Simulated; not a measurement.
# SrCd2Ge2Hg, LDA: a self-consistent calculation at fixed positions

Program: an electronic-structure code (development build), plane waves with its own PAW datasets. The cell is a crystal's, with a point defect. It was generated, and needn't be a real material.

## Input

Lengths are in Å, energies in eV and positions fractional. Keys for the starting density, mixing and convergence are left out.

```yaml
crystal:
  lattice:
    - [2.312401, 4.150175, -0.045358]
    - [-2.336479, 4.164077, -0.025456]
    - [-0.033059, -0.067911, 7.97513]
  atoms:
    - { symbol: Sr, position: [0.983842, 0.00179, 0.989215] }
    - { symbol: Cd, position: [0.315465, 0.391359, 0.644898] }
    - { symbol: Cd, position: [0.679802, 0.738538, 0.377457] }
    - { symbol: Ge, position: [0.400516, 0.352255, 0.293615] }
    - { symbol: Ge, position: [0.649442, 0.683516, 0.761829] }
    - { symbol: Hg, position: [0.06178, 0.95565, 0.446242] }
kpoints:
  mp_grid: { grid: [5, 5, 3], shift: [0.5, 0.0, 0.0] }
magnetization:
  spin_polarized: false
scf:
  occupations: { method: fermi_dirac }
  lower_state_search: "off"
hamiltonian:
  pseudopotentials: { kind: paw }
  xc: lda
basis:
  ecutwfc: 420
```

## Result

- Free energy: -41633.8798 eV per cell, -6938.9800 eV per atom (its zero depends on the PAW datasets)
- Energy extrapolated to zero smearing: -41633.8329 eV per cell
- Valence electrons: 98
- k-points at the start of the run: 38
- Spin: not polarised

Electrons near each atom are the smooth valence density's integral over a sphere (radii in Å: Sr 1.40, Cd 1.40, Ge 1.40, Hg 1.40). The spheres may overlap, only waves up to 11 Å⁻¹ are summed, and the values aren't ionic charges.

| Atom | Electrons |
|---|---|
| Sr 1 | 7.97 |
| Cd 2 | 18.76 |
| Cd 3 | 18.95 |
| Ge 4 | 12.87 |
| Ge 5 | 12.77 |
| Hg 6 | 18.74 |

Long-wave Fourier components of the smooth valence density, as its integral over the cell times exp(-iG·r), in electrons:

| h k l | d, Å | Re | Im |
|---|---|---|---|
| 0 0 1 | 7.974 | -36.4 | -3.28 |
| 1 1 0 | 4.157 | -2.12 | 7.92 |
| 0 1 0 | 4.068 | -3.91 | 11.2 |
| 1 0 0 | 4.047 | -8.63 | -2.83 |
| 0 0 2 | 3.987 | -6.21 | 18.2 |
| 1 1 -1 | 3.712 | 1.18 | -1.27 |
| 1 1 1 | 3.660 | 5.93 | -9.12 |
| 1 0 -1 | 3.632 | -0.76 | 8.96 |
| 0 1 -1 | 3.625 | 0.63 | 5.15 |
| 0 1 1 | 3.622 | 3.16 | -16.5 |
| 1 0 1 | 3.586 | 7.00 | 4.45 |
| 1 1 -2 | 2.902 | 2.98 | -3.40 |
| 1 0 -2 | 2.863 | 44.8 | -4.79 |
| 1 1 2 | 2.853 | 34.1 | -4.45 |

This state isn't known to be the ground state.
